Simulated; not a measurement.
# Cd2Ag6Se4, r2SCAN: a self-consistent calculation at fixed positions

Program: an electronic-structure code (development build), plane waves with its own PAW datasets. The cell is a known structure type with other elements put in, at an estimated volume. It was generated, and needn't be a real material.

## Input

Lengths are in Å, energies in eV and positions fractional. Keys for the starting density, mixing and convergence are left out.

```yaml
crystal:
  lattice:
    - [0.0, 4.184652, 0.0]
    - [7.887801, -2.092326, 0.0]
    - [3.295519, 0.0, -7.913082]
  atoms:
    - { symbol: Cd, position: [0.1369, 0.2738, 0.9542] }
    - { symbol: Cd, position: [0.8631, 0.7262, 0.0458] }
    - { symbol: Ag, position: [0.5903, 0.1806, 0.3615] }
    - { symbol: Ag, position: [0.4097, 0.8194, 0.6385] }
    - { symbol: Se, position: [0.522, 0.044, 0.7704] }
    - { symbol: Se, position: [0.478, 0.956, 0.2296] }
    - { symbol: Ag, position: [0.0566, 0.1132, 0.6005] }
    - { symbol: Ag, position: [0.9434, 0.8868, 0.3995] }
    - { symbol: Se, position: [0.1945, 0.389, 0.3152] }
    - { symbol: Se, position: [0.8055, 0.611, 0.6848] }
    - { symbol: Ag, position: [0.6891, 0.3782, 0.5585] }
    - { symbol: Ag, position: [0.3109, 0.6218, 0.4415] }
kpoints:
  mp_grid: { grid: [5, 3, 3], shift: [0.5, 0.5, 0.5] }
magnetization:
  spin_polarized: false
scf:
  occupations: { method: fermi_dirac }
  lower_state_search: "off"
hamiltonian:
  pseudopotentials: { kind: paw }
  xc: r2scan
basis:
  ecutwfc: 500
```

## Result

- Free energy: -84071.1080 eV per cell, -7005.9257 eV per atom (its zero depends on the PAW datasets)
- Energy extrapolated to zero smearing: -84071.0210 eV per cell
- Valence electrons: 218
- k-points at the start of the run: 23
- Spin: not polarised

Electrons near each atom are the smooth valence density's integral over a sphere (radii in Å: Cd 1.40, Ag 1.40, Se 1.40). The spheres may overlap, only waves up to 11 Å⁻¹ are summed, and the values aren't ionic charges.

| Atom | Electrons |
|---|---|
| Cd 1 | 18.49 |
| Cd 2 | 18.49 |
| Ag 3 | 18.30 |
| Ag 4 | 18.30 |
| Se 5 | 15.25 |
| Se 6 | 15.25 |
| Ag 7 | 18.32 |
| Ag 8 | 18.32 |
| Se 9 | 15.18 |
| Se 10 | 15.18 |
| Ag 11 | 18.27 |
| Ag 12 | 18.27 |

Long-wave Fourier components of the smooth valence density, as its integral over the cell times exp(-iG·r), in electrons:

| h k l | d, Å | Re | Im |
|---|---|---|---|
| 0 0 1 | 7.913 | -57.0 | 0.00 |
| 0 1 0 | 7.282 | 16.4 | 0.00 |
| 0 1 1 | 6.822 | -1.10 | 0.00 |
| 0 1 -1 | 4.556 | 1.17 | 0.00 |
| 0 1 2 | 4.224 | -0.69 | 0.00 |
| 1 0 0 | 4.022 | -4.36 | 0.00 |
| 1 -1 0 | 4.022 | -4.36 | 0.00 |
| 0 0 2 | 3.957 | 10.5 | 0.00 |
| 0 2 1 | 3.931 | 2.65 | 0.00 |
| 1 0 1 | 3.750 | 6.61 | 0.00 |
| 1 -1 -1 | 3.750 | 6.61 | 0.00 |
| 0 2 0 | 3.641 | -16.7 | 0.00 |
| 1 0 -1 | 3.441 | 25.3 | 0.00 |
| 1 -1 1 | 3.441 | 25.3 | 0.00 |

This state isn't known to be the ground state.
